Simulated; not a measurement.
# Ge2Cd2Ba, LDA with spin-orbit coupling: a self-consistent calculation at fixed positions

Program: an electronic-structure code (development build), plane waves with its own PAW datasets. The cell is strained, with displaced atoms. It was generated, and needn't be a real material.

## Input

Lengths are in Å, energies in eV and positions fractional. Keys for the starting density, mixing and convergence are left out.

```yaml
crystal:
  lattice:
    - [-0.046905, 4.769942, 0.050535]
    - [4.625177, -0.046905, 0.007665]
    - [2.279763, 2.299727, -5.792524]
  atoms:
    - { symbol: Ge, position: [0.377333, 0.481109, 0.275369] }
    - { symbol: Ge, position: [0.624613, 0.648028, 0.7262] }
    - { symbol: Cd, position: [0.773741, 0.268997, 0.49498] }
    - { symbol: Cd, position: [0.212159, 0.793015, 0.510916] }
    - { symbol: Ba, position: [0.993585, 0.084997, 0.965488] }
kpoints:
  mp_grid: { grid: [4, 4, 3], shift: [0.5, 0.5, 0.0] }
magnetization:
  noncollinear: true
  spin_orbit: true
scf:
  occupations: { method: fermi_dirac }
hamiltonian:
  pseudopotentials: { kind: paw_fr }
  xc: lda
basis:
  ecutwfc: 420
```

## Result

- Free energy: -30458.0482 eV per cell, -6091.6096 eV per atom (its zero depends on the PAW datasets)
- Energy extrapolated to zero smearing: -30458.0278 eV per cell
- Valence electrons: 78
- k-points at the start of the run: 24
- Spin: spinor wavefunctions, with every site's spin moment under 0.01 μB

Electrons near each atom are the smooth valence density's integral over a sphere (radii in Å: Ge 1.40, Cd 1.40, Ba 1.40). The spheres may overlap, only waves up to 11 Å⁻¹ are summed, and the values aren't ionic charges.

| Atom | Electrons |
|---|---|
| Ge 1 | 12.91 |
| Ge 2 | 12.90 |
| Cd 3 | 18.88 |
| Cd 4 | 18.93 |
| Ba 5 | 7.35 |

Long-wave Fourier components of the smooth valence density, as its integral over the cell times exp(-iG·r), in electrons:

| h k l | d, Å | Re | Im |
|---|---|---|---|
| 0 0 1 | 5.821 | -32.3 | 2.21 |
| 1 0 0 | 4.446 | -4.50 | 0.61 |
| 1 0 1 | 4.380 | -12.6 | 1.50 |
| 0 1 0 | 4.303 | -11.1 | 4.49 |
| 0 1 1 | 4.293 | -6.26 | 2.44 |
| 1 -1 0 | 3.353 | -5.27 | 3.37 |
| 1 1 1 | 3.287 | -7.32 | -3.78 |
| 1 0 -1 | 3.042 | 12.5 | -1.05 |
| 1 0 2 | 2.979 | 22.7 | 1.26 |
| 0 1 -1 | 2.978 | 12.9 | -6.86 |
| 0 1 2 | 2.967 | 25.1 | -9.00 |
| 1 -1 -1 | 2.921 | 20.3 | 4.53 |
| 0 0 2 | 2.910 | 10.9 | 0.55 |
| 1 -1 1 | 2.890 | 28.9 | 8.54 |

This state isn't known to be the ground state.
